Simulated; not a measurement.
# K2F6Cs2, r2SCAN: a self-consistent calculation at fixed positions

Program: an electronic-structure code (development build), plane waves with its own PAW datasets. The cell is a known structure type with other elements put in, then strained and with its atoms displaced. It was generated, and needn't be a real material.

## Input

Lengths are in Å, energies in eV and positions fractional. Keys for the starting density, mixing and convergence are left out.

```yaml
crystal:
  lattice:
    - [-0.315056, 4.972808, 5.20658]
    - [4.660817, 0.102453, 4.789071]
    - [4.841792, 4.736274, -0.078521]
  atoms:
    - { symbol: K, position: [0.99047, 0.025418, 0.969418] }
    - { symbol: K, position: [0.474544, 0.512671, 0.515965] }
    - { symbol: F, position: [0.760112, 0.214613, 0.22546] }
    - { symbol: F, position: [0.207142, 0.778062, 0.23256] }
    - { symbol: F, position: [0.258008, 0.754865, 0.756832] }
    - { symbol: F, position: [0.736829, 0.24454, 0.779345] }
    - { symbol: F, position: [0.195113, 0.251949, 0.771172] }
    - { symbol: F, position: [0.790605, 0.80249, 0.212617] }
    - { symbol: Cs, position: [0.27007, 0.230917, 0.274956] }
    - { symbol: Cs, position: [0.772471, 0.763985, 0.70268] }
kpoints:
  mp_grid: { grid: [3, 4, 3], shift: [0.0, 0.0, 0.5] }
magnetization:
  spin_polarized: false
scf:
  occupations: { method: fermi_dirac }
  lower_state_search: "off"
hamiltonian:
  pseudopotentials: { kind: paw }
  xc: r2scan
basis:
  ecutwfc: 500
```

## Result

- Free energy: -19318.5119 eV per cell, -1931.8512 eV per atom (its zero depends on the PAW datasets)
- Energy extrapolated to zero smearing: -19318.2655 eV per cell
- Valence electrons: 78
- k-points at the start of the run: 19
- Spin: not polarised

Electrons near each atom are the smooth valence density's integral over a sphere (radii in Å: K 1.40, F 0.96, Cs 1.40). The spheres may overlap, only waves up to 11 Å⁻¹ are summed, and the values aren't ionic charges.

| Atom | Electrons |
|---|---|
| K 1 | 8.25 |
| K 2 | 7.87 |
| F 3 | 6.59 |
| F 4 | 6.59 |
| F 5 | 6.62 |
| F 6 | 6.62 |
| F 7 | 6.61 |
| F 8 | 6.58 |
| Cs 9 | 6.66 |
| Cs 10 | 6.67 |

Long-wave Fourier components of the smooth valence density, as its integral over the cell times exp(-iG·r), in electrons:

| h k l | d, Å | Re | Im |
|---|---|---|---|
| 1 0 0 | 6.039 | 5.56 | -0.39 |
| 0 0 1 | 5.664 | 2.89 | 2.11 |
| 1 1 1 | 5.556 | 9.78 | 0.87 |
| 0 1 0 | 5.407 | 6.39 | -0.85 |
| 1 1 0 | 5.010 | 17.0 | 4.57 |
| 0 1 1 | 4.890 | 15.8 | -6.88 |
| 1 0 1 | 4.794 | 15.9 | 2.27 |
| 1 0 -1 | 3.685 | 8.76 | 3.04 |
| 2 1 1 | 3.585 | 9.80 | -1.86 |
| 1 -1 0 | 3.462 | 7.23 | 2.88 |
| 1 1 2 | 3.385 | 7.31 | -1.19 |
| 0 1 -1 | 3.353 | 7.36 | 1.07 |
| 1 2 1 | 3.339 | 8.94 | -0.68 |
| 2 1 0 | 3.157 | -8.83 | -0.37 |

This state isn't known to be the ground state.
